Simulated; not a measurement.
# Tl8Pb3Hf4S16, r2SCAN: a self-consistent calculation at fixed positions

Program: an electronic-structure code (development build), plane waves with its own PAW datasets. The cell is a crystal's, with a point defect. It was generated, and needn't be a real material.

## Input

Lengths are in Å, energies in eV and positions fractional. Keys for the starting density, mixing and convergence are left out.

```yaml
crystal:
  lattice:
    - [-0.013522, 8.055744, -0.025537]
    - [7.596985, -4.040587, 0.037114]
    - [4.305346, 0.032053, -12.536859]
  atoms:
    - { symbol: Tl, position: [0.623612, 0.508902, 0.386208] }
    - { symbol: Tl, position: [0.620786, 0.505335, 0.886003] }
    - { symbol: Tl, position: [0.116782, 0.50224, 0.361599] }
    - { symbol: Tl, position: [0.144368, 0.522803, 0.862232] }
    - { symbol: Tl, position: [0.404935, 0.518408, 0.116648] }
    - { symbol: Tl, position: [0.340581, 0.490054, 0.603782] }
    - { symbol: Tl, position: [0.876697, 0.495821, 0.130827] }
    - { symbol: Tl, position: [0.881333, 0.518278, 0.628537] }
    - { symbol: Pb, position: [0.614185, 0.986759, 0.380091] }
    - { symbol: Pb, position: [0.375148, 0.9856, 0.118908] }
    - { symbol: Pb, position: [0.358851, 0.983082, 0.616297] }
    - { symbol: Hf, position: [0.106647, 0.994177, 0.374601] }
    - { symbol: Hf, position: [0.126786, 0.00012, 0.889509] }
    - { symbol: Hf, position: [0.880997, 0.019199, 0.121293] }
    - { symbol: Hf, position: [0.860387, 0.97248, 0.632251] }
    - { symbol: S, position: [0.19304, 0.177671, 0.49805] }
    - { symbol: S, position: [0.190903, 0.168272, 0.004007] }
    - { symbol: S, position: [0.022315, 0.800204, 0.267017] }
    - { symbol: S, position: [0.976532, 0.783366, 0.745783] }
    - { symbol: S, position: [0.79348, 0.805993, 0.016133] }
    - { symbol: S, position: [0.814108, 0.796261, 0.510298] }
    - { symbol: S, position: [0.021705, 0.191783, 0.247503] }
    - { symbol: S, position: [0.99348, 0.181704, 0.740872] }
    - { symbol: S, position: [0.444892, 0.21428, 0.268162] }
    - { symbol: S, position: [0.458257, 0.219909, 0.781664] }
    - { symbol: S, position: [0.244216, 0.787364, 0.481085] }
    - { symbol: S, position: [0.234515, 0.786116, 0.983305] }
    - { symbol: S, position: [0.571391, 0.793853, 0.222892] }
    - { symbol: S, position: [0.569954, 0.799164, 0.72977] }
    - { symbol: S, position: [0.766446, 0.210086, 0.013819] }
    - { symbol: S, position: [0.785182, 0.228328, 0.508451] }
kpoints:
  mp_grid: { grid: [3, 3, 2], shift: [0.5, 0.5, 0.5] }
magnetization:
  spin_polarized: false
scf:
  occupations: { method: methfessel_paxton, width: 0.0294 }
  lower_state_search: "off"
hamiltonian:
  pseudopotentials: { kind: paw }
  xc: r2scan
total_charge: 2
basis:
  ecutwfc: 500
```

## Result

- Free energy: -204900.1032 eV per cell, -6609.6807 eV per atom (its zero depends on the PAW datasets)
- Energy extrapolated to zero smearing: -204900.1028 eV per cell
- Valence electrons: 344
- k-points at the start of the run: 9
- Spin: not polarised

Electrons near each atom are the smooth valence density's integral over a sphere (radii in Å: Tl 1.40, Pb 1.40, Hf 1.40, S 1.32). The spheres may overlap, only waves up to 11 Å⁻¹ are summed, and the values aren't ionic charges.

| Atom | Electrons |
|---|---|
| Tl 1 | 11.15 |
| Tl 2 | 11.16 |
| Tl 3 | 11.17 |
| Tl 4 | 11.13 |
| Tl 5 | 11.16 |
| Tl 6 | 11.14 |
| Tl 7 | 11.13 |
| Tl 8 | 11.15 |
| Pb 9 | 11.84 |
| Pb 10 | 11.87 |
| Pb 11 | 11.84 |
| Hf 12 | 24.15 |
| Hf 13 | 23.98 |
| Hf 14 | 24.12 |
| Hf 15 | 24.22 |
| S 16 | 5.40 |
| S 17 | 5.57 |
| S 18 | 5.41 |
| S 19 | 5.38 |
| S 20 | 5.35 |
| S 21 | 5.49 |
| S 22 | 5.47 |
| S 23 | 5.29 |
| S 24 | 5.26 |
| S 25 | 5.17 |
| S 26 | 5.36 |
| S 27 | 5.33 |
| S 28 | 5.39 |
| S 29 | 5.43 |
| S 30 | 5.30 |
| S 31 | 5.23 |

Long-wave Fourier components of the smooth valence density, as its integral over the cell times exp(-iG·r), in electrons:

| h k l | d, Å | Re | Im |
|---|---|---|---|
| 0 0 1 | 12.550 | -8.03 | -11.4 |
| 0 1 1 | 7.337 | -9.45 | -14.3 |
| 0 1 0 | 7.186 | 65.1 | 10.6 |
| 1 -1 0 | 7.043 | 52.2 | -7.35 |
| 1 0 0 | 7.012 | 53.0 | -7.35 |
| 1 0 1 | 6.594 | 6.17 | -1.14 |
| 1 -1 -1 | 6.584 | -1.44 | -11.0 |
| 0 0 2 | 6.275 | 8.69 | -12.6 |
| 1 -1 1 | 5.778 | 10.9 | 0.82 |
| 1 0 -1 | 5.737 | -1.59 | -10.0 |
| 0 1 2 | 5.727 | 7.26 | -11.8 |
| 0 1 -1 | 5.518 | 0.64 | 2.59 |
| 1 0 2 | 5.106 | 44.8 | 1.00 |
| 1 -1 -2 | 5.085 | -45.8 | -12.3 |

This state isn't known to be the ground state.
